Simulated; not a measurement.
# HgAg2I4, HSE06: a self-consistent calculation at fixed positions

Program: an electronic-structure code (development build), plane waves with its own PAW datasets. The cell is a known structure type with other elements put in, then strained and with its atoms displaced. It was generated, and needn't be a real material.

## Input

Lengths are in Å, energies in eV and positions fractional. Keys for the starting density, mixing and convergence are left out.

```yaml
crystal:
  lattice:
    - [6.204661, -0.022522, -0.125294]
    - [-0.022522, 6.267309, 0.054651]
    - [-0.126428, 0.055146, 6.313377]
  atoms:
    - { symbol: Hg, position: [0.036273, 0.05323, 0.029986] }
    - { symbol: Ag, position: [0.998078, 0.509045, 0.485418] }
    - { symbol: Ag, position: [0.50127, 0.997904, 0.481487] }
    - { symbol: I, position: [0.264213, 0.254576, 0.280762] }
    - { symbol: I, position: [0.256535, 0.749593, 0.752913] }
    - { symbol: I, position: [0.738967, 0.773758, 0.254266] }
    - { symbol: I, position: [0.696715, 0.246155, 0.719057] }
kpoints:
  mp_grid: { grid: [2, 2, 2], shift: [0, 0, 0] }
magnetization:
  spin_polarized: false
scf:
  occupations: { method: fermi_dirac, width: 0.0416 }
hamiltonian:
  pseudopotentials: { kind: paw }
  xc: hse06
basis:
  ecutwfc: 420
```

## Result

The hybrid ran on the mesh above. Its free energy and density were then corrected to a 3×3×3 mesh, by adding the change that a PBE run showed between the two meshes.

- Free energy: -59075.4342 eV per cell, -8439.3477 eV per atom (its zero depends on the PAW datasets)
- Valence electrons: 126
- k-points at the start of the run: 8
- Spin: not polarised

Electrons near each atom are the smooth valence density's integral over a sphere (radii in Å: Hg 1.40, Ag 1.40, I 1.40). The spheres may overlap, only waves up to 11 Å⁻¹ are summed, and the values aren't ionic charges.

| Atom | Electrons |
|---|---|
| Hg 1 | 18.60 |
| Ag 2 | 18.10 |
| Ag 3 | 18.44 |
| I 4 | 15.33 |
| I 5 | 15.13 |
| I 6 | 15.20 |
| I 7 | 15.19 |

Long-wave Fourier components of the smooth valence density, as its integral over the cell times exp(-iG·r), in electrons:

| h k l | d, Å | Re | Im |
|---|---|---|---|
| 0 0 1 | 6.309 | -22.5 | -6.76 |
| 0 1 0 | 6.266 | 18.8 | -4.66 |
| 1 0 0 | 6.201 | 9.32 | -4.32 |
| 1 0 -1 | 4.514 | 15.5 | 0.92 |
| 0 1 1 | 4.485 | 13.6 | -5.74 |
| 1 -1 0 | 4.423 | -15.0 | -0.45 |
| 0 1 -1 | 4.408 | 15.4 | 3.24 |
| 1 1 0 | 4.393 | -18.3 | -1.12 |
| 1 0 1 | 4.336 | 16.4 | -9.44 |
| 1 -1 -1 | 3.693 | 36.9 | 48.6 |
| 1 1 -1 | 3.633 | 43.5 | -55.3 |
| 1 1 1 | 3.578 | 37.8 | 36.7 |
| 1 -1 1 | 3.554 | 46.2 | -41.6 |
| 0 0 2 | 3.154 | -2.86 | 1.55 |

This state isn't known to be the ground state.
